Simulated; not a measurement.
# AgAlSe2, PBEsol: a self-consistent calculation at fixed positions

Program: an electronic-structure code (development build), plane waves with its own PAW datasets. The cell is a known structure type with other elements put in, at an estimated volume. It was generated, and needn't be a real material.

## Input

Lengths are in Å, energies in eV and positions fractional. Keys for the starting density, mixing and convergence are left out.

```yaml
crystal:
  lattice:
    - [3.668703, 0.0, 0.0]
    - [-1.834352, 3.177191, 0.0]
    - [0.0, 0.0, 7.169694]
  atoms:
    - { symbol: Ag, position: [0.3333, 0.6667, 0.545] }
    - { symbol: Al, position: [0.0, 0.0, 0.0] }
    - { symbol: Se, position: [0.3333, 0.6667, 0.186] }
    - { symbol: Se, position: [0.6667, 0.3333, 0.814] }
kpoints:
  mp_grid: { grid: [6, 6, 3], shift: [0.0, 0.0, 0.0] }
magnetization:
  spin_polarized: false
scf:
  occupations: { method: cold, width: 0.0127 }
  lower_state_search: "off"
hamiltonian:
  pseudopotentials: { kind: paw }
  xc: pbesol
basis:
  ecutwfc: 420
```

## Result

- Free energy: -18897.1353 eV per cell, -4724.2838 eV per atom (its zero depends on the PAW datasets)
- Energy extrapolated to zero smearing: -18897.1353 eV per cell
- Valence electrons: 54
- k-points at the start of the run: 34
- Spin: not polarised

Electrons near each atom are the smooth valence density's integral over a sphere (radii in Å: Ag 1.40, Al 1.40, Se 1.40). The spheres may overlap, only waves up to 11 Å⁻¹ are summed, and the values aren't ionic charges.

| Atom | Electrons |
|---|---|
| Ag 1 | 17.92 |
| Al 2 | 2.32 |
| Se 3 | 15.17 |
| Se 4 | 15.18 |

Long-wave Fourier components of the smooth valence density, as the integral over the cell of the density times exp(-iG·r), in electrons:

| h k l | d, Å | Re | Im |
|---|---|---|---|
| 0 0 1 | 7.170 | -3.02 | 4.84 |
| 0 0 2 | 3.585 | -3.98 | -7.57 |
| 1 0 0 | 3.177 | -17.3 | -11.4 |
| 0 1 0 | 3.177 | -17.3 | 11.4 |
| 1 -1 0 | 3.177 | -17.3 | 11.4 |
| 0 1 1 | 2.905 | 16.2 | -12.0 |
| 0 1 -1 | 2.905 | -11.9 | -8.53 |
| 1 0 1 | 2.905 | -11.9 | 8.53 |
| 1 0 -1 | 2.905 | 16.2 | 12.0 |
| 1 -1 1 | 2.905 | 16.2 | -12.0 |
| 1 -1 -1 | 2.905 | -11.9 | -8.52 |
| 0 0 3 | 2.390 | -24.0 | 7.74 |
| 1 0 2 | 2.378 | -14.3 | -4.81 |
| 1 0 -2 | 2.378 | 18.2 | -10.3 |

This state isn't known to be the ground state.
